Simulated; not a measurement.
# S4Rb4Mn2, PBE: a self-consistent calculation at fixed positions

Program: an electronic-structure code (development build), plane waves with its own PAW datasets. The cell matches entry 1539892 of the Crystallography Open Database, at 0.996 times its volume per atom.

## Input

Lengths are in Å, energies in eV and positions fractional. Keys for the starting density, mixing and convergence are left out.

```yaml
crystal:
  lattice:
    - [0.0, 0.0, 6.286265]
    - [7.109121, 0.0, 0.0]
    - [3.554561, 6.560883, -3.143132]
  atoms:
    - { symbol: S, position: [0.8996, 0.2877, 0.7992] }
    - { symbol: S, position: [0.1004, 0.7123, 0.2008] }
    - { symbol: S, position: [0.6004, 0.0869, 0.2008] }
    - { symbol: S, position: [0.3996, 0.9131, 0.7992] }
    - { symbol: Rb, position: [0.14885, 0.19605, 0.2977] }
    - { symbol: Rb, position: [0.85115, 0.80395, 0.7023] }
    - { symbol: Rb, position: [0.35115, 0.49375, 0.7023] }
    - { symbol: Rb, position: [0.64885, 0.50625, 0.2977] }
    - { symbol: Mn, position: [0.25, 0.0, 0.0] }
    - { symbol: Mn, position: [0.75, 0.0, 0.0] }
kpoints:
  mp_grid: { grid: [3, 3, 3], shift: [0.0, 0.0, 0.0] }
magnetization:
  spin_polarized: false
scf:
  occupations: { method: fermi_dirac }
  lower_state_search: "off"
hamiltonian:
  pseudopotentials: { kind: paw }
  xc: pbe
basis:
  ecutwfc: 420
```

## Result

- Free energy: -24481.0708 eV per cell, -2448.1071 eV per atom (its zero depends on the PAW datasets)
- Energy extrapolated to zero smearing: -24480.8633 eV per cell
- Valence electrons: 90
- k-points at the start of the run: 8
- Spin: not polarised

Electrons near each atom are the smooth valence density's integral over a sphere (radii in Å: S 1.32, Rb 1.40, Mn 1.40). The spheres may overlap, only waves up to 11 Å⁻¹ are summed, and the values aren't ionic charges.

| Atom | Electrons |
|---|---|
| S 1 | 5.29 |
| S 2 | 5.29 |
| S 3 | 5.29 |
| S 4 | 5.29 |
| Rb 5 | 7.47 |
| Rb 6 | 7.47 |
| Rb 7 | 7.47 |
| Rb 8 | 7.47 |
| Mn 9 | 14.28 |
| Mn 10 | 14.28 |

Long-wave Fourier components of the smooth valence density, as its integral over the cell times exp(-iG·r), in electrons:

| h k l | d, Å | Re | Im |
|---|---|---|---|
| 0 0 1 | 6.561 | 25.2 | 0.00 |
| 0 1 1 | 6.251 | 24.0 | 0.00 |
| 0 1 0 | 6.251 | 24.0 | 0.00 |
| 1 1 1 | 3.826 | -3.87 | 0.00 |
| 1 1 -1 | 3.826 | 3.87 | 0.00 |
| 1 -1 0 | 3.826 | 3.87 | 0.00 |
| 1 -1 -2 | 3.826 | -3.87 | 0.00 |
| 0 1 2 | 3.725 | 32.4 | 0.00 |
| 0 1 -1 | 3.725 | 32.4 | 0.00 |
| 0 2 1 | 3.555 | 5.42 | 0.00 |
| 0 0 2 | 3.280 | -3.65 | 0.00 |
| 2 0 -1 | 3.143 | 7.86 | 0.00 |
| 0 2 2 | 3.125 | 20.5 | 0.00 |
| 0 2 0 | 3.125 | 20.5 | 0.00 |

This state isn't known to be the ground state.
